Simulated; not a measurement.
# AsGe3Gd2, r2SCAN: a self-consistent calculation at fixed positions

Program: an electronic-structure code (development build), plane waves with its own PAW datasets. The cell is a crystal's, with a point defect. It was generated, and needn't be a real material.

## Input

Lengths are in Å, energies in eV and positions fractional. Keys for the starting density, mixing and convergence are left out.

```yaml
crystal:
  lattice:
    - [4.099745, 0.040996, 0.017997]
    - [1.968372, -8.063582, 0.037219]
    - [-0.017832, 0.014065, -3.862504]
  atoms:
    - { symbol: As, position: [0.441948, 0.080847, 0.784143] }
    - { symbol: Ge, position: [0.502425, 0.950853, 0.23975] }
    - { symbol: Gd, position: [0.142407, 0.771998, 0.761023] }
    - { symbol: Gd, position: [0.956421, 0.226736, 0.267208] }
    - { symbol: Ge, position: [0.801689, 0.47008, 0.745278] }
    - { symbol: Ge, position: [0.281181, 0.480917, 0.289629] }
kpoints:
  mp_grid: { grid: [5, 3, 5], shift: [0.0, 0.5, 0.0] }
magnetization:
  spin_polarized: false
scf:
  occupations: { method: fermi_dirac }
  lower_state_search: standard
hamiltonian:
  pseudopotentials: { kind: paw }
  xc: r2scan
basis:
  ecutwfc: 500
```

## Result

- Free energy: -36451.5415 eV per cell, -6075.2569 eV per atom (its zero depends on the PAW datasets)
- Energy extrapolated to zero smearing: -36451.4095 eV per cell
- Valence electrons: 93
- k-points at the start of the run: 38
- Spin: not polarised

Electrons near each atom are the smooth valence density's integral over a sphere (radii in Å: As 1.40, Ge 1.40, Gd 1.40). The spheres may overlap, only waves up to 11 Å⁻¹ are summed, and the values aren't ionic charges.

| Atom | Electrons |
|---|---|
| As 1 | 14.69 |
| Ge 2 | 13.60 |
| Gd 3 | 15.83 |
| Gd 4 | 16.06 |
| Ge 5 | 13.00 |
| Ge 6 | 13.00 |

Long-wave Fourier components of the smooth valence density, as its integral over the cell times exp(-iG·r), in electrons:

| h k l | d, Å | Re | Im |
|---|---|---|---|
| 0 1 0 | 8.083 | 3.40 | -6.89 |
| 0 2 0 | 4.041 | 11.7 | 3.01 |
| 1 0 0 | 3.992 | -0.26 | -11.0 |
| 1 1 0 | 3.954 | -6.70 | -6.71 |
| 0 0 1 | 3.862 | -0.34 | 0.61 |
| 0 1 -1 | 3.495 | 19.5 | 2.37 |
| 0 1 1 | 3.475 | -8.40 | 0.61 |
| 1 -1 0 | 3.295 | -27.6 | -1.12 |
| 1 2 0 | 3.231 | -30.6 | 4.96 |
| 0 2 -1 | 2.802 | -7.14 | 1.26 |
| 1 0 -1 | 2.786 | 1.06 | -1.51 |
| 0 2 1 | 2.782 | 6.07 | -4.36 |
| 1 1 -1 | 2.778 | -2.76 | -2.69 |
| 1 0 1 | 2.766 | -6.60 | 2.41 |

This state isn't known to be the ground state.
